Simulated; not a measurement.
# B3BiO5, LC-ωPBE: a self-consistent calculation at fixed positions

Program: an electronic-structure code (development build), plane waves with its own PAW datasets. The cell is a crystal's, with a point defect. It was generated, and needn't be a real material.

## Input

Lengths are in Å, energies in eV and positions fractional. Keys for the starting density, mixing and convergence are left out.

```yaml
crystal:
  lattice:
    - [3.581667, 2.520155, 0.007027]
    - [3.583619, -2.522937, 0.028267]
    - [1.73337, 0.025978, -6.27967]
  atoms:
    - { symbol: B, position: [0.654148, 0.280674, 0.50312] }
    - { symbol: B, position: [0.311088, 0.167497, 0.284834] }
    - { symbol: B, position: [0.826376, 0.705564, 0.695053] }
    - { symbol: Bi, position: [0.973252, 0.020031, 0.00352] }
    - { symbol: O, position: [0.383266, 0.289446, 0.462329] }
    - { symbol: O, position: [0.69032, 0.584029, 0.568504] }
    - { symbol: O, position: [0.501943, 0.085502, 0.118288] }
    - { symbol: O, position: [0.924278, 0.513208, 0.884163] }
    - { symbol: O, position: [0.805361, 0.004885, 0.672018] }
kpoints:
  mp_grid: { grid: [3, 3, 2], shift: [0, 0, 0] }
magnetization:
  spin_polarized: false
scf:
  occupations: { method: fermi_dirac }
hamiltonian:
  pseudopotentials: { kind: paw }
  xc: lc_wpbe
basis:
  ecutwfc: 420
```

## Result

The hybrid ran on the mesh above. Its free energy and density were then corrected to a 5×5×3 mesh, by adding the change that a PBE run showed between the two meshes.

- Free energy: -15696.4837 eV per cell, -1744.0537 eV per atom (its zero depends on the PAW datasets)
- Valence electrons: 54
- k-points at the start of the run: 10
- Spin: not polarised

Electrons near each atom are the smooth valence density's integral over a sphere (radii in Å: B 1.15, Bi 1.40, O 0.95). The spheres may overlap, only waves up to 11 Å⁻¹ are summed, and the values aren't ionic charges.

| Atom | Electrons |
|---|---|
| B 1 | 4.70 |
| B 2 | 4.37 |
| B 3 | 5.68 |
| Bi 4 | 12.81 |
| O 5 | 6.06 |
| O 6 | 5.95 |
| O 7 | 6.06 |
| O 8 | 5.91 |
| O 9 | 6.10 |

Long-wave Fourier components of the smooth valence density, as its integral over the cell times exp(-iG·r), in electrons:

| h k l | d, Å | Re | Im |
|---|---|---|---|
| 0 0 1 | 6.288 | 3.83 | 5.59 |
| 0 1 0 | 4.081 | 8.73 | -7.56 |
| 1 0 0 | 4.069 | 4.79 | 11.5 |
| 1 0 1 | 3.698 | 3.05 | 7.44 |
| 0 1 1 | 3.679 | 4.83 | -3.77 |
| 1 1 0 | 3.458 | -2.50 | 5.40 |
| 1 1 1 | 3.433 | 5.31 | -0.15 |
| 0 1 -1 | 3.214 | 16.7 | 5.33 |
| 1 0 -1 | 3.191 | 22.7 | -9.26 |
| 0 0 2 | 3.144 | 12.7 | -5.85 |
| 1 1 -1 | 2.743 | 1.68 | -2.63 |
| 1 0 2 | 2.707 | 8.37 | 5.96 |
| 1 1 2 | 2.705 | 7.90 | -2.89 |
| 0 1 2 | 2.689 | 2.32 | -12.7 |

This state isn't known to be the ground state.
